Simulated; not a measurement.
# Bi2Cl3Cu2S2, PBE: a self-consistent calculation at fixed positions

Program: an electronic-structure code (development build), plane waves with its own PAW datasets. The cell is a crystal's, with a point defect. It was generated, and needn't be a real material.

## Input

Lengths are in Å, energies in eV and positions fractional. Keys for the starting density, mixing and convergence are left out.

```yaml
crystal:
  lattice:
    - [4.07123, -0.044496, 0.005589]
    - [2.107287, -6.505624, 0.030276]
    - [-0.012106, 0.036956, -8.631462]
  atoms:
    - { symbol: Bi, position: [0.304761, 0.401703, 0.756769] }
    - { symbol: Bi, position: [0.722665, 0.601858, 0.24923] }
    - { symbol: Cl, position: [0.341504, 0.290037, 0.443404] }
    - { symbol: Cl, position: [0.662715, 0.703691, 0.93807] }
    - { symbol: Cl, position: [0.637938, 0.71013, 0.573893] }
    - { symbol: Cu, position: [0.011296, 0.995801, 0.49591], spin: 1.0 }
    - { symbol: Cu, position: [0.013642, 0.987254, 0.983792], spin: 1.0 }
    - { symbol: S, position: [0.924089, 0.119227, 0.750973] }
    - { symbol: S, position: [0.049157, 0.887525, 0.236547] }
kpoints:
  mp_grid: { grid: [5, 3, 2], shift: [0.0, 0.0, 0.0] }
magnetization:
  spin_polarized: true
scf:
  occupations: { method: fermi_dirac }
hamiltonian:
  pseudopotentials: { kind: paw }
  xc: pbe
total_charge: 1
basis:
  ecutwfc: 420
```

## Result

- Free energy: -43096.5847 eV per cell, -4788.5094 eV per atom (its zero depends on the PAW datasets)
- Energy extrapolated to zero smearing: -43096.5745 eV per cell
- Valence electrons: 100
- k-points at the start of the run: 16
- Spin: collinear, with every site's spin moment under 0.01 μB

Electrons near each atom are the smooth valence density's integral over a sphere (radii in Å: Bi 1.40, Cl 1.28, Cu 1.40, S 1.32). The spheres may overlap, only waves up to 11 Å⁻¹ are summed, and the values aren't ionic charges.

| Atom | Electrons |
|---|---|
| Bi 1 | 12.48 |
| Bi 2 | 12.48 |
| Cl 3 | 6.11 |
| Cl 4 | 6.14 |
| Cl 5 | 6.11 |
| Cu 6 | 18.22 |
| Cu 7 | 18.41 |
| S 8 | 5.33 |
| S 9 | 5.26 |

Long-wave Fourier components of the smooth valence density, as its integral over the cell times exp(-iG·r), in electrons:

| h k l | d, Å | Re | Im |
|---|---|---|---|
| 0 0 1 | 8.631 | -4.89 | 4.52 |
| 0 1 0 | 6.482 | 17.9 | 7.80 |
| 0 1 -1 | 5.204 | -12.3 | 5.84 |
| 0 1 1 | 5.162 | 14.0 | 6.36 |
| 0 0 2 | 4.316 | 14.1 | 7.17 |
| 1 1 0 | 3.908 | 23.0 | -3.59 |
| 1 0 0 | 3.859 | 25.7 | 2.18 |
| 0 1 -2 | 3.606 | 34.5 | 1.70 |
| 0 1 2 | 3.578 | 42.1 | 6.15 |
| 1 1 -1 | 3.567 | 13.3 | -3.57 |
| 1 1 1 | 3.553 | -8.44 | 0.03 |
| 1 0 1 | 3.523 | 13.6 | 1.47 |
| 1 0 -1 | 3.523 | -8.29 | 5.00 |
| 0 2 0 | 3.241 | 25.6 | 0.81 |

This state isn't known to be the ground state.
